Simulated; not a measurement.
# Si9C8, r2SCAN: a self-consistent calculation at fixed positions

Program: an electronic-structure code (development build), plane waves with its own PAW datasets. The cell is a slab in vacuum. It was generated, and needn't be a real material.

## Input

Lengths are in Å, energies in eV and positions fractional. Keys for the starting density, mixing and convergence are left out.

```yaml
crystal:
  lattice:
    - [9.34991813, 0.0, 0.0]
    - [-4.67495906, 8.09726662, 0.0]
    - [0.0, 0.0, 12.0]
  atoms:
    - { symbol: Si, position: [0.998867857, 0.999433928, 0.5], spin: 0.3333 }
    - { symbol: Si, position: [0.0, 0.333333333, 0.5] }
    - { symbol: Si, position: [0.0, 0.666666667, 0.5] }
    - { symbol: Si, position: [0.333333333, 0.0, 0.5] }
    - { symbol: Si, position: [0.333333333, 0.333333333, 0.5] }
    - { symbol: Si, position: [0.333333333, 0.666666667, 0.5] }
    - { symbol: Si, position: [0.667232738, 0.999433928, 0.5], spin: 0.3333 }
    - { symbol: Si, position: [0.666666667, 0.333333333, 0.5] }
    - { symbol: Si, position: [0.667232738, 0.66779881, 0.5], spin: 0.3333 }
    - { symbol: C, position: [0.111111111, 0.222222222, 0.5] }
    - { symbol: C, position: [0.111111111, 0.555555556, 0.5] }
    - { symbol: C, position: [0.111111111, 0.888888889, 0.5] }
    - { symbol: C, position: [0.444444444, 0.222222222, 0.5] }
    - { symbol: C, position: [0.444444444, 0.555555556, 0.5] }
    - { symbol: C, position: [0.444444444, 0.888888889, 0.5] }
    - { symbol: C, position: [0.777777778, 0.222222222, 0.5] }
    - { symbol: C, position: [0.777777778, 0.555555556, 0.5] }
kpoints:
  mp_grid: { grid: [3, 3, 1], shift: [0.0, 0.0, 0.0] }
magnetization:
  spin_polarized: true
scf:
  occupations: { method: fermi_dirac }
hamiltonian:
  pseudopotentials: { kind: paw }
  xc: r2scan
basis:
  ecutwfc: 500
total_charge: 1
```

## Result

- Free energy: -7753.9748 eV per cell, -456.1162 eV per atom (its zero depends on the PAW datasets)
- Energy extrapolated to zero smearing: -7753.9509 eV per cell
- Valence electrons: 67
- k-points at the start of the run: 3
- Spin: collinear
- Total spin moment of the cell: about 1.0 μB

Electrons near each atom are the smooth valence density's integral over a sphere (radii in Å: Si 1.40, C 1.06). The spheres may overlap, only waves up to 11 Å⁻¹ are summed, and the values aren't ionic charges. The spin moments are the program's own, from other spheres that don't overlap.

| Atom | Electrons | Spin moment, μB |
|---|---|---|
| Si 1 | 3.70 | 0.06 |
| Si 2 | 4.29 | 0.00 |
| Si 3 | 4.29 | 0.00 |
| Si 4 | 4.28 | 0.01 |
| Si 5 | 4.28 | 0.01 |
| Si 6 | 4.29 | 0.00 |
| Si 7 | 3.70 | 0.06 |
| Si 8 | 4.28 | 0.01 |
| Si 9 | 3.70 | 0.06 |
| C 10 | 4.15 | 0.01 |
| C 11 | 4.18 | -0.01 |
| C 12 | 4.15 | 0.01 |
| C 13 | 4.17 | -0.01 |
| C 14 | 4.15 | 0.01 |
| C 15 | 4.15 | 0.01 |
| C 16 | 4.15 | 0.01 |
| C 17 | 4.15 | 0.01 |

Long-wave Fourier components of the smooth valence density, as its integral over the cell times exp(-iG·r), in electrons:

| h k l | d, Å | Re | Im |
|---|---|---|---|
| 0 0 1 | 12.000 | -63.3 | 0.00 |
| 0 1 0 | 8.097 | -2.92 | -2.46 |
| 1 0 0 | 8.097 | -0.67 | -3.76 |
| 1 -1 0 | 8.097 | -2.92 | -2.46 |
| 0 1 1 | 6.712 | 2.82 | 2.37 |
| 0 1 -1 | 6.712 | 2.82 | 2.37 |
| 1 0 1 | 6.712 | 0.64 | 3.63 |
| 1 0 -1 | 6.712 | 0.64 | 3.63 |
| 1 -1 1 | 6.712 | 2.82 | 2.37 |
| 1 -1 -1 | 6.712 | 2.82 | 2.37 |
| 0 0 2 | 6.000 | 53.7 | 0.00 |
| 0 1 2 | 4.821 | -2.55 | -2.13 |
| 0 1 -2 | 4.821 | -2.55 | -2.13 |
| 1 0 2 | 4.821 | -0.56 | -3.27 |

This state isn't known to be the ground state.
